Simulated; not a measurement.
# Mo2Eu4, PBE0: a self-consistent calculation at fixed positions

Program: an electronic-structure code (development build), plane waves with its own PAW datasets. The cell is a known structure type with other elements put in, at an estimated volume. It was generated, and needn't be a real material.

## Input

Lengths are in Å, energies in eV and positions fractional. Keys for the starting density, mixing and convergence are left out.

```yaml
crystal:
  lattice:
    - [6.794903, 0.0, 0.0]
    - [0.0, 6.794903, 0.0]
    - [0.0, 0.0, 3.94408]
  atoms:
    - { symbol: Mo, position: [0.0, 0.0, 0.0] }
    - { symbol: Mo, position: [0.5, 0.5, 0.5] }
    - { symbol: Eu, position: [0.3018, 0.3018, 0.0] }
    - { symbol: Eu, position: [0.1982, 0.8018, 0.5] }
    - { symbol: Eu, position: [0.6982, 0.6982, 0.0] }
    - { symbol: Eu, position: [0.8018, 0.1982, 0.5] }
kpoints:
  mp_grid: { grid: [2, 2, 3], shift: [0, 0, 0] }
magnetization:
  spin_polarized: false
scf:
  occupations: { method: fermi_dirac, width: 0.061 }
hamiltonian:
  pseudopotentials: { kind: paw }
  xc: pbe0
basis:
  ecutwfc: 420
```

## Result

The hybrid ran on the mesh above. Its free energy and density were then corrected to a 3×3×5 mesh, by adding the change that a PBE run showed between the two meshes.

- Free energy: -44944.8521 eV per cell, -7490.8087 eV per atom (its zero depends on the PAW datasets)
- Valence electrons: 96
- Spin: not polarised

Electrons near each atom are the smooth valence density's integral over a sphere (radii in Å: Mo 1.40, Eu 1.40). The spheres may overlap, only waves up to 11 Å⁻¹ are summed, and the values aren't ionic charges.

| Atom | Electrons |
|---|---|
| Mo 1 | 12.93 |
| Mo 2 | 12.93 |
| Eu 3 | 14.79 |
| Eu 4 | 14.79 |
| Eu 5 | 14.79 |
| Eu 6 | 14.79 |

Long-wave Fourier components of the smooth valence density, as its integral over the cell times exp(-iG·r), in electrons:

| h k l | d, Å | Re | Im |
|---|---|---|---|
| 1 1 0 | 4.805 | 27.6 | 0.00 |
| 1 -1 0 | 4.805 | 27.6 | 0.00 |
| 0 1 1 | 3.411 | 4.09 | 0.00 |
| 0 1 -1 | 3.411 | 4.09 | 0.00 |
| 1 0 1 | 3.411 | 4.08 | 0.00 |
| 1 0 -1 | 3.411 | 4.08 | 0.00 |
| 0 2 0 | 3.397 | -16.0 | 0.00 |
| 2 0 0 | 3.397 | -16.0 | 0.00 |
| 1 1 1 | 3.049 | -34.5 | 0.00 |
| 1 1 -1 | 3.049 | -34.5 | 0.00 |
| 1 -1 1 | 3.049 | 34.5 | 0.00 |
| 1 -1 -1 | 3.049 | 34.5 | 0.00 |
| 1 2 0 | 3.039 | 22.1 | 0.00 |
| 1 -2 0 | 3.039 | -22.1 | 0.00 |

This state isn't known to be the ground state.
